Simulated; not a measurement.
# S2KCr, r2SCAN0: a self-consistent calculation at fixed positions

Program: an electronic-structure code (development build), plane waves with its own PAW datasets. The cell is strained, with displaced atoms. It was generated, and needn't be a real material.

## Input

Lengths are in Å, energies in eV and positions fractional. Keys for the starting density, mixing and convergence are left out.

```yaml
crystal:
  lattice:
    - [3.581149, 0.084463, -0.03675]
    - [-1.717427, 2.973511, 0.086945]
    - [-0.12041, -1.856134, 7.176863]
  atoms:
    - { symbol: S, position: [0.399228, 0.488704, 0.84349] }
    - { symbol: S, position: [0.771955, 0.433883, 0.136085] }
    - { symbol: K, position: [0.474789, 0.00564, 0.508962] }
    - { symbol: Cr, position: [0.003399, 0.939804, 0.988966], spin: 3.0 }
kpoints:
  mp_grid: { grid: [4, 4, 2], shift: [0, 0, 0] }
magnetization:
  spin_polarized: true
scf:
  occupations: { method: gaussian, width: 0.1685 }
hamiltonian:
  pseudopotentials: { kind: paw }
  xc: r2scan0
basis:
  ecutwfc: 500
```

## Result

The hybrid ran on the mesh above. Its free energy and density were then corrected to a 6×6×3 mesh, by adding the change that an r2SCAN run showed between the two meshes.

- Free energy: -6737.5238 eV per cell, -1684.3810 eV per atom (its zero depends on the PAW datasets)
- Valence electrons: 35
- k-points at the start of the run: 20
- Spin: collinear
- Total spin moment of the cell: about 3.0 μB

Electrons near each atom are the smooth valence density's integral over a sphere (radii in Å: S 1.32, K 1.40, Cr 1.40). The spheres may overlap, only waves up to 11 Å⁻¹ are summed, and the values aren't ionic charges. The spin moments are the program's own, from other spheres that don't overlap.

| Atom | Electrons | Spin moment, μB |
|---|---|---|
| S 1 | 5.78 | -0.02 |
| S 2 | 5.71 | -0.05 |
| K 3 | 7.88 | 0.01 |
| Cr 4 | 14.10 | 2.50 |

Long-wave Fourier components of the smooth valence density, as the integral over the cell of the density times exp(-iG·r), in electrons:

| h k l | d, Å | Re | Im |
|---|---|---|---|
| 0 0 1 | 7.216 | 11.4 | 1.75 |
| 0 0 2 | 3.608 | 14.0 | 0.53 |
| 1 0 0 | 3.112 | 2.48 | 0.08 |
| 1 0 -1 | 3.015 | 9.95 | 3.31 |
| 1 -1 0 | 3.000 | 4.52 | -5.46 |
| 0 1 -1 | 2.964 | 1.47 | 2.32 |
| 0 1 0 | 2.935 | 8.50 | 2.03 |
| 1 -1 1 | 2.872 | 11.0 | -0.14 |
| 1 0 1 | 2.723 | 15.4 | -0.16 |
| 1 -1 -1 | 2.679 | 14.8 | -5.76 |
| 0 1 -2 | 2.582 | 14.2 | 2.52 |
| 1 0 -2 | 2.538 | 1.84 | -0.55 |
| 0 1 1 | 2.526 | 0.70 | 3.15 |
| 1 -1 2 | 2.427 | 1.07 | -0.32 |

This state isn't known to be the ground state. The atoms' spin moments are those before the correction to the finer mesh. A hybrid can settle in a wrong state on a partly filled d or f shell, so these values are doubtful.
